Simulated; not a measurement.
# H6Ca2Ni2, r2SCAN: a self-consistent calculation at fixed positions

Program: an electronic-structure code (development build), plane waves with its own PAW datasets. The cell is a slab in vacuum. It was generated, and needn't be a real material.

## Input

Lengths are in Å, energies in eV and positions fractional. Keys for the starting density, mixing and convergence are left out.

```yaml
crystal:
  lattice:
    - [4.869462, 0.0, 0.0]
    - [0.045369, -3.454505, 0.0]
    - [0.0, 0.0, 14.223746]
  atoms:
    - { symbol: H, position: [0.383919, 0.994902, 0.061644] }
    - { symbol: H, position: [0.864754, 0.997776, 0.248519] }
    - { symbol: H, position: [0.839421, 0.989266, 0.05729] }
    - { symbol: H, position: [0.383749, 0.016922, 0.219738] }
    - { symbol: H, position: [0.573602, 0.426292, 0.140597] }
    - { symbol: H, position: [0.101801, 0.470543, 0.319312] }
    - { symbol: Ca, position: [0.100038, 0.441011, 0.146504] }
    - { symbol: Ca, position: [0.590024, 0.46133, 0.305533] }
    - { symbol: Ni, position: [0.598497, 0.015464, 0.141394] }
    - { symbol: Ni, position: [0.053913, 0.008851, 0.293016] }
kpoints:
  mp_grid: { grid: [4, 5, 1], shift: [0.5, 0.0, 0.0] }
magnetization:
  spin_polarized: false
scf:
  occupations: { method: fermi_dirac }
  lower_state_search: "off"
hamiltonian:
  pseudopotentials: { kind: paw }
  xc: r2scan
basis:
  ecutwfc: 500
```

## Result

- Free energy: -15429.1087 eV per cell, -1542.9109 eV per atom (its zero depends on the PAW datasets)
- Energy extrapolated to zero smearing: -15429.0478 eV per cell
- Valence electrons: 62
- k-points at the start of the run: 10
- Spin: not polarised

Electrons near each atom are the smooth valence density's integral over a sphere (radii in Å: H 0.66, Ca 1.40, Ni 1.38). The spheres may overlap, only waves up to 11 Å⁻¹ are summed, and the values aren't ionic charges.

| Atom | Electrons |
|---|---|
| H 1 | 0.67 |
| H 2 | 1.23 |
| H 3 | 0.64 |
| H 4 | 0.75 |
| H 5 | 0.76 |
| H 6 | 0.67 |
| Ca 7 | 8.59 |
| Ca 8 | 8.56 |
| Ni 9 | 18.35 |
| Ni 10 | 18.34 |

Long-wave Fourier components of the smooth valence density, as its integral over the cell times exp(-iG·r), in electrons:

| h k l | d, Å | Re | Im |
|---|---|---|---|
| 0 0 1 | 14.224 | 11.3 | -51.9 |
| 0 0 2 | 7.112 | -28.3 | -12.6 |
| 1 0 0 | 4.869 | 1.63 | 3.68 |
| 0 0 3 | 4.741 | -2.72 | 4.67 |
| 1 0 1 | 4.607 | -5.32 | 0.49 |
| 1 0 -1 | 4.607 | -9.87 | 7.12 |
| 1 0 2 | 4.018 | -1.63 | 13.2 |
| 1 0 -2 | 4.018 | -12.9 | -11.2 |
| 0 0 4 | 3.556 | -10.1 | -11.6 |
| 0 1 0 | 3.454 | 18.8 | -6.55 |
| 1 0 3 | 3.397 | 16.8 | 5.99 |
| 1 0 -3 | 3.397 | 8.26 | -15.8 |
| 0 1 1 | 3.357 | -0.30 | -17.3 |
| 0 1 -1 | 3.357 | 10.7 | 14.0 |

This state isn't known to be the ground state.
